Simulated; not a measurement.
# Ba3S3O9, a composed functional: a self-consistent calculation at fixed positions

Program: an electronic-structure code (development build), plane waves with its own PAW datasets. The cell is a known structure type with other elements put in, then strained and with its atoms displaced. It was generated, and needn't be a real material.

## Input

Lengths are in Å, energies in eV and positions fractional. Keys for the starting density, mixing and convergence are left out.

```yaml
crystal:
  lattice:
    - [3.054831, 5.305361, -0.015308]
    - [-3.124682, 5.34569, -0.009248]
    - [0.015696, -3.568104, 7.577119]
  atoms:
    - { symbol: Ba, position: [0.029815, 0.977997, 0.017071] }
    - { symbol: S, position: [0.496007, 0.534225, 0.506099] }
    - { symbol: Ba, position: [0.224977, 0.215413, 0.657835] }
    - { symbol: Ba, position: [0.787852, 0.805066, 0.357673] }
    - { symbol: O, position: [0.470718, 0.521013, 0.008228] }
    - { symbol: O, position: [0.016139, 0.506405, 0.01227] }
    - { symbol: O, position: [0.515071, 0.02603, 0.001646] }
    - { symbol: S, position: [0.373614, 0.345418, 0.105764] }
    - { symbol: S, position: [0.617588, 0.64498, 0.903348] }
    - { symbol: O, position: [0.739972, 0.187178, 0.667017] }
    - { symbol: O, position: [0.725083, 0.718128, 0.672764] }
    - { symbol: O, position: [0.218319, 0.722082, 0.667412] }
    - { symbol: O, position: [0.287123, 0.771277, 0.332191] }
    - { symbol: O, position: [0.805636, 0.241346, 0.325631] }
    - { symbol: O, position: [0.282487, 0.230817, 0.337957] }
kpoints:
  mp_grid: { grid: [4, 4, 3], shift: [0.5, 0.5, 0.5] }
magnetization:
  spin_polarized: false
scf:
  occupations: { method: fermi_dirac }
  lower_state_search: "off"
hamiltonian:
  pseudopotentials: { kind: paw }
  xc: { exchange: r2scan, correlation: pbe }
basis:
  ecutwfc: 500
```

## Result

- Free energy: -25715.4461 eV per cell, -1714.3631 eV per atom (its zero depends on the PAW datasets)
- Energy extrapolated to zero smearing: -25715.3756 eV per cell
- Valence electrons: 102
- k-points at the start of the run: 24
- Spin: not polarised

Electrons near each atom are the smooth valence density's integral over a sphere (radii in Å: Ba 1.40, S 1.32, O 0.95). The spheres may overlap, only waves up to 11 Å⁻¹ are summed, and the values aren't ionic charges.

| Atom | Electrons |
|---|---|
| Ba 1 | 7.30 |
| S 2 | 4.81 |
| Ba 3 | 7.28 |
| Ba 4 | 7.30 |
| O 5 | 5.56 |
| O 6 | 5.57 |
| O 7 | 5.68 |
| S 8 | 5.46 |
| S 9 | 4.94 |
| O 10 | 5.40 |
| O 11 | 5.45 |
| O 12 | 5.43 |
| O 13 | 5.46 |
| O 14 | 5.42 |
| O 15 | 5.41 |

Long-wave Fourier components of the smooth valence density, as its integral over the cell times exp(-iG·r), in electrons:

| h k l | d, Å | Re | Im |
|---|---|---|---|
| 0 0 1 | 7.569 | 1.67 | -1.23 |
| 0 1 0 | 5.230 | -2.81 | 1.52 |
| 1 1 -1 | 5.190 | -6.68 | 3.01 |
| 1 0 0 | 5.170 | -7.36 | -2.59 |
| 0 1 -1 | 4.859 | 1.71 | 1.99 |
| 1 0 -1 | 4.821 | 2.28 | -1.08 |
| 1 1 0 | 4.812 | 2.77 | 1.85 |
| 0 1 1 | 3.902 | -7.14 | -1.86 |
| 1 1 -2 | 3.893 | -5.66 | 2.73 |
| 1 0 1 | 3.872 | -5.33 | -2.41 |
| 0 0 2 | 3.784 | 5.68 | -2.27 |
| 0 1 -2 | 3.470 | -2.05 | -0.06 |
| 1 0 -2 | 3.459 | -1.55 | -0.65 |
| 1 1 1 | 3.447 | -1.13 | 1.03 |

This state isn't known to be the ground state.
